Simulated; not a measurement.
# AsTi, PBE +U with spin-orbit coupling: a self-consistent calculation at fixed positions

Program: an electronic-structure code (development build), plane waves with its own PAW datasets. The cell is a known structure type with other elements put in, at an estimated volume. It was generated, and needn't be a real material.

## Input

Lengths are in Å, energies in eV and positions fractional. Keys for the starting density, mixing and convergence are left out.

```yaml
crystal:
  lattice:
    - [3.330376, 0.0, 0.0]
    - [0.0, 3.330376, 0.0]
    - [0.0, 0.0, 3.330376]
  atoms:
    - { symbol: As, position: [0.0, 0.0, 0.0] }
    - { symbol: Ti, position: [0.5, 0.5, 0.5] }
kpoints:
  mp_grid: { grid: [5, 5, 5], shift: [0.5, 0.5, 0.5] }
magnetization:
  noncollinear: true
  spin_orbit: true
scf:
  occupations: { method: fermi_dirac }
hamiltonian:
  pseudopotentials: { kind: paw_fr }
  xc: pbe
  hubbard:
    projectors: all-electron-ortho-atomic
    sites: [{ species: Ti, l: d, u_eff: 3.59 }]
basis:
  ecutwfc: 420
```

## Result

- Free energy: -7353.4508 eV per cell, -3676.7254 eV per atom (its zero depends on the PAW datasets)
- Energy extrapolated to zero smearing: -7353.4108 eV per cell
- Valence electrons: 27
- k-points at the start of the run: 10
- Spin: spinor wavefunctions, with every site's spin moment under 0.01 μB

Electrons near each atom are the smooth valence density's integral over a sphere (radii in Å: As 1.40, Ti 1.40). The spheres may overlap, only waves up to 11 Å⁻¹ are summed, and the values aren't ionic charges.

| Atom | Electrons |
|---|---|
| As 1 | 14.11 |
| Ti 2 | 10.59 |

Eigenvalues of the Hubbard occupation matrices (spin and orbital together):

- Ti 2 3d: 0.21 0.21 0.21 0.21 0.21 0.21 0.38 0.38 0.38 0.38

Long-wave Fourier components of the smooth valence density, as its integral over the cell times exp(-iG·r), in electrons:

| h k l | d, Å | Re | Im |
|---|---|---|---|
| 0 0 1 | 3.330 | 2.96 | 0.00 |
| 0 1 0 | 3.330 | 2.96 | 0.00 |
| 1 0 0 | 3.330 | 2.96 | 0.00 |
| 0 1 1 | 2.355 | 14.1 | 0.00 |
| 0 1 -1 | 2.355 | 14.1 | 0.00 |
| 1 0 1 | 2.355 | 14.1 | 0.00 |
| 1 0 -1 | 2.355 | 14.1 | 0.00 |
| 1 1 0 | 2.355 | 14.1 | 0.00 |
| 1 -1 0 | 2.355 | 14.1 | 0.00 |
| 1 1 1 | 1.923 | 2.26 | 0.00 |
| 1 1 -1 | 1.923 | 2.26 | 0.00 |
| 1 -1 1 | 1.923 | 2.26 | 0.00 |
| 1 -1 -1 | 1.923 | 2.26 | 0.00 |
| 0 0 2 | 1.665 | 9.54 | 0.00 |

A later search on this cell and these settings reached a lower state, so the state above isn't the ground state.
